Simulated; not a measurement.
# Sr4Cu2O8, LDA: a self-consistent calculation at fixed positions

Program: an electronic-structure code (development build), plane waves with its own PAW datasets. The cell is a known structure type with other elements put in, at an estimated volume. It was generated, and needn't be a real material.

## Input

Lengths are in Å, energies in eV and positions fractional. Keys for the starting density, mixing and convergence are left out.

```yaml
crystal:
  lattice:
    - [3.83227853, 3.83227853, 0.0]
    - [5.7484178, 1.91613927, -6.32270385]
    - [1.91613927, 5.7484178, -6.32270385]
  atoms:
    - { symbol: Sr, position: [0.212, 0.144, 0.144], spin: 0.0 }
    - { symbol: Sr, position: [0.712, 0.644, 0.644], spin: 0.0 }
    - { symbol: Sr, position: [0.288, 0.356, 0.356], spin: 0.0 }
    - { symbol: Sr, position: [0.788, 0.856, 0.856], spin: 0.0 }
    - { symbol: Cu, position: [0.0, 0.0, 0.0], spin: 1.0 }
    - { symbol: Cu, position: [0.5, 0.5, 0.5], spin: 1.0 }
    - { symbol: O, position: [0.25, 0.75, 0.25], spin: 0.0 }
    - { symbol: O, position: [0.75, 0.25, 0.75], spin: 0.0 }
    - { symbol: O, position: [0.25, 0.25, 0.75], spin: 0.0 }
    - { symbol: O, position: [0.75, 0.75, 0.25], spin: 0.0 }
    - { symbol: O, position: [0.314, 0.843, 0.843], spin: 0.0 }
    - { symbol: O, position: [0.814, 0.343, 0.343], spin: 0.0 }
    - { symbol: O, position: [0.186, 0.657, 0.657], spin: 0.0 }
    - { symbol: O, position: [0.686, 0.157, 0.157], spin: 0.0 }
kpoints:
  mp_grid: { grid: [5, 4, 4], shift: [0.5, 0.0, 0.0] }
magnetization:
  spin_polarized: true
scf:
  occupations: { method: cold, width: 0.0306 }
hamiltonian:
  pseudopotentials: { kind: paw }
  xc: lda
basis:
  ecutwfc: 420
```

## Result

- Free energy: -31337.1402 eV per cell, -2238.3672 eV per atom (its zero depends on the PAW datasets)
- Energy extrapolated to zero smearing: -31337.1410 eV per cell
- Valence electrons: 126
- k-points at the start of the run: 27
- Spin: collinear, with every site's spin moment under 0.01 μB

Electrons near each atom are the smooth valence density's integral over a sphere (radii in Å: Sr 1.40, Cu 1.40, O 0.95). The spheres may overlap, only waves up to 11 Å⁻¹ are summed, and the values aren't ionic charges.

| Atom | Electrons |
|---|---|
| Sr 1 | 8.12 |
| Sr 2 | 8.12 |
| Sr 3 | 8.12 |
| Sr 4 | 8.12 |
| Cu 5 | 19.62 |
| Cu 6 | 19.62 |
| O 7 | 5.60 |
| O 8 | 5.60 |
| O 9 | 5.60 |
| O 10 | 5.60 |
| O 11 | 5.54 |
| O 12 | 5.54 |
| O 13 | 5.54 |
| O 14 | 5.54 |

Long-wave Fourier components of the smooth valence density, as its integral over the cell times exp(-iG·r), in electrons:

| h k l | d, Å | Re | Im |
|---|---|---|---|
| 0 1 1 | 6.323 | 41.4 | 0.00 |
| 1 1 2 | 3.668 | 27.7 | 0.00 |
| 1 0 1 | 3.668 | 27.7 | 0.00 |
| 1 1 0 | 3.668 | 27.7 | 0.00 |
| 1 2 1 | 3.668 | 27.7 | 0.00 |
| 0 2 2 | 3.161 | 16.9 | 0.00 |
| 1 0 -1 | 2.836 | 26.6 | 0.00 |
| 1 2 3 | 2.836 | 26.6 | 0.00 |
| 1 -1 0 | 2.836 | 26.6 | 0.00 |
| 1 3 2 | 2.836 | 26.6 | 0.00 |
| 0 1 -1 | 2.710 | 43.6 | 0.00 |
| 2 2 2 | 2.710 | 43.6 | 0.00 |
| 0 0 2 | 2.491 | 1.08 | 0.00 |
| 0 2 0 | 2.491 | 1.08 | 0.00 |

This state isn't known to be the ground state.
